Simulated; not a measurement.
# Cd2Cr4S8, a composed functional: a self-consistent calculation at fixed positions

Program: an electronic-structure code (development build), plane waves with its own PAW datasets. The cell is a known structure type with other elements put in, at an estimated volume. It was generated, and needn't be a real material.

## Input

Lengths are in Å, energies in eV and positions fractional. Keys for the starting density, mixing and convergence are left out.

```yaml
crystal:
  lattice:
    - [0.0, 5.066745, 5.066745]
    - [5.066745, 0.0, 5.066745]
    - [5.066745, 5.066745, 0.0]
  atoms:
    - { symbol: Cd, position: [0.0, 0.0, 0.0] }
    - { symbol: Cd, position: [0.25, 0.25, 0.25] }
    - { symbol: Cr, position: [0.625, 0.625, 0.625] }
    - { symbol: Cr, position: [0.125, 0.625, 0.625] }
    - { symbol: Cr, position: [0.625, 0.625, 0.125] }
    - { symbol: Cr, position: [0.625, 0.125, 0.625] }
    - { symbol: S, position: [0.3894, 0.3894, 0.3894] }
    - { symbol: S, position: [0.4182, 0.8606, 0.8606] }
    - { symbol: S, position: [0.3894, 0.3894, 0.8318] }
    - { symbol: S, position: [0.8606, 0.4182, 0.8606] }
    - { symbol: S, position: [0.8318, 0.3894, 0.3894] }
    - { symbol: S, position: [0.8606, 0.8606, 0.8606] }
    - { symbol: S, position: [0.3894, 0.8318, 0.3894] }
    - { symbol: S, position: [0.8606, 0.8606, 0.4182] }
kpoints:
  mp_grid: { grid: [3, 3, 3], shift: [0.0, 0.0, 0.0] }
magnetization:
  spin_polarized: false
scf:
  occupations: { method: methfessel_paxton, width: 0.0134 }
  lower_state_search: "off"
hamiltonian:
  pseudopotentials: { kind: paw }
  xc: { exchange: r2scan, correlation: pbe }
basis:
  ecutwfc: 500
```

## Result

- Free energy: -37317.9252 eV per cell, -2665.5661 eV per atom (its zero depends on the PAW datasets)
- Energy extrapolated to zero smearing: -37317.9254 eV per cell
- Valence electrons: 144
- k-points at the start of the run: 4
- Spin: not polarised

Electrons near each atom are the smooth valence density's integral over a sphere (radii in Å: Cd 1.40, Cr 1.40, S 1.32). The spheres may overlap, only waves up to 11 Å⁻¹ are summed, and the values aren't ionic charges.

| Atom | Electrons |
|---|---|
| Cd 1 | 18.90 |
| Cd 2 | 18.90 |
| Cr 3 | 13.42 |
| Cr 4 | 13.42 |
| Cr 5 | 13.42 |
| Cr 6 | 13.42 |
| S 7 | 5.51 |
| S 8 | 5.51 |
| S 9 | 5.51 |
| S 10 | 5.51 |
| S 11 | 5.51 |
| S 12 | 5.51 |
| S 13 | 5.51 |
| S 14 | 5.51 |

Long-wave Fourier components of the smooth valence density, as its integral over the cell times exp(-iG·r), in electrons:

| h k l | d, Å | Re | Im |
|---|---|---|---|
| 0 0 1 | 5.851 | -3.44 | 3.44 |
| 0 1 0 | 5.851 | -3.44 | 3.44 |
| 1 0 0 | 5.851 | -3.44 | 3.44 |
| 1 1 1 | 5.851 | -3.44 | -3.44 |
| 0 1 -1 | 3.583 | 30.6 | 0.00 |
| 1 0 -1 | 3.583 | 30.6 | 0.00 |
| 1 1 2 | 3.583 | 30.6 | 0.00 |
| 1 2 1 | 3.583 | 30.6 | 0.00 |
| 1 -1 0 | 3.583 | 30.6 | 0.00 |
| 2 1 1 | 3.583 | 30.6 | 0.00 |
| 0 1 2 | 3.055 | 26.2 | 26.2 |
| 0 2 1 | 3.055 | 26.2 | 26.2 |
| 1 0 2 | 3.055 | 26.2 | 26.2 |
| 1 1 -1 | 3.055 | 26.2 | -26.2 |

This state isn't known to be the ground state.
